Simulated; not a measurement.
# Sn2Cs4I12, r2SCAN: a self-consistent calculation at fixed positions

Program: an electronic-structure code (development build), plane waves with its own PAW datasets. The cell is disordered. It was generated, and needn't be a real material.

## Input

Lengths are in Å, energies in eV and positions fractional. Keys for the starting density, mixing and convergence are left out.

```yaml
crystal:
  lattice:
    - [9.750273, -0.36611, -1.543162]
    - [2.458349, 10.22825, -0.069363]
    - [0.259612, -1.508582, 7.965688]
  atoms:
    - { symbol: Sn, position: [0.07394, 0.413965, 0.988372] }
    - { symbol: Sn, position: [0.39351, 0.060483, 0.625704] }
    - { symbol: Cs, position: [0.389552, 0.647051, 0.425342] }
    - { symbol: Cs, position: [0.933235, 0.780669, 0.156344] }
    - { symbol: Cs, position: [0.986111, 0.637483, 0.632257] }
    - { symbol: Cs, position: [0.674741, 0.47092, 0.997524] }
    - { symbol: I, position: [0.752992, 0.403077, 0.440979] }
    - { symbol: I, position: [0.306097, 0.272287, 0.276984] }
    - { symbol: I, position: [0.921409, 0.121291, 0.358593] }
    - { symbol: I, position: [0.6818, 0.896893, 0.5126] }
    - { symbol: I, position: [0.545715, 0.132826, 0.032843] }
    - { symbol: I, position: [0.112959, 0.2678, 0.615451] }
    - { symbol: I, position: [0.305282, 0.873738, 0.843832] }
    - { symbol: I, position: [0.286957, 0.601538, 0.954742] }
    - { symbol: I, position: [0.22017, 0.989721, 0.216053] }
    - { symbol: I, position: [0.395534, 0.365075, 0.665729] }
    - { symbol: I, position: [0.532634, 0.842212, 0.148296] }
    - { symbol: I, position: [0.696782, 0.19022, 0.630463] }
kpoints:
  mp_grid: { grid: [2, 2, 3], shift: [0.0, 0.0, 0.5] }
magnetization:
  spin_polarized: false
scf:
  occupations: { method: fermi_dirac }
  lower_state_search: "off"
hamiltonian:
  pseudopotentials: { kind: paw }
  xc: r2scan
basis:
  ecutwfc: 500
```

## Result

- Free energy: -125162.5489 eV per cell, -6953.4749 eV per atom (its zero depends on the PAW datasets)
- Energy extrapolated to zero smearing: -125162.4005 eV per cell
- Valence electrons: 268
- k-points at the start of the run: 8
- Spin: not polarised

Electrons near each atom are the smooth valence density's integral over a sphere (radii in Å: Sn 1.40, Cs 1.40, I 1.40). The spheres may overlap, only waves up to 11 Å⁻¹ are summed, and the values aren't ionic charges.

| Atom | Electrons |
|---|---|
| Sn 1 | 11.96 |
| Sn 2 | 11.91 |
| Cs 3 | 6.68 |
| Cs 4 | 6.68 |
| Cs 5 | 6.68 |
| Cs 6 | 6.68 |
| I 7 | 15.12 |
| I 8 | 15.03 |
| I 9 | 15.04 |
| I 10 | 15.09 |
| I 11 | 15.06 |
| I 12 | 15.08 |
| I 13 | 15.11 |
| I 14 | 15.10 |
| I 15 | 15.06 |
| I 16 | 15.12 |
| I 17 | 15.10 |
| I 18 | 15.04 |

Long-wave Fourier components of the smooth valence density, as the integral over the cell of the density times exp(-iG·r), in electrons:

| h k l | d, Å | Re | Im |
|---|---|---|---|
| 0 1 0 | 10.181 | 21.4 | -39.2 |
| 1 0 0 | 9.654 | -34.3 | -28.6 |
| 0 0 1 | 7.952 | -17.5 | -4.46 |
| 1 1 0 | 7.731 | -17.2 | -3.15 |
| 0 1 -1 | 6.824 | -18.3 | 57.2 |
| 1 -1 0 | 6.452 | -24.9 | 11.7 |
| 1 0 -1 | 6.403 | -21.6 | -26.6 |
| 1 1 -1 | 6.154 | 19.7 | 2.85 |
| 1 0 1 | 5.903 | -0.93 | -43.8 |
| 0 1 1 | 5.827 | -1.19 | 16.6 |
| 1 -1 1 | 5.130 | -25.1 | -29.4 |
| 0 2 0 | 5.090 | -7.85 | 20.5 |
| 1 1 1 | 5.084 | -22.5 | 3.67 |
| 1 -1 -1 | 4.899 | -27.7 | 17.6 |

This state isn't known to be the ground state.
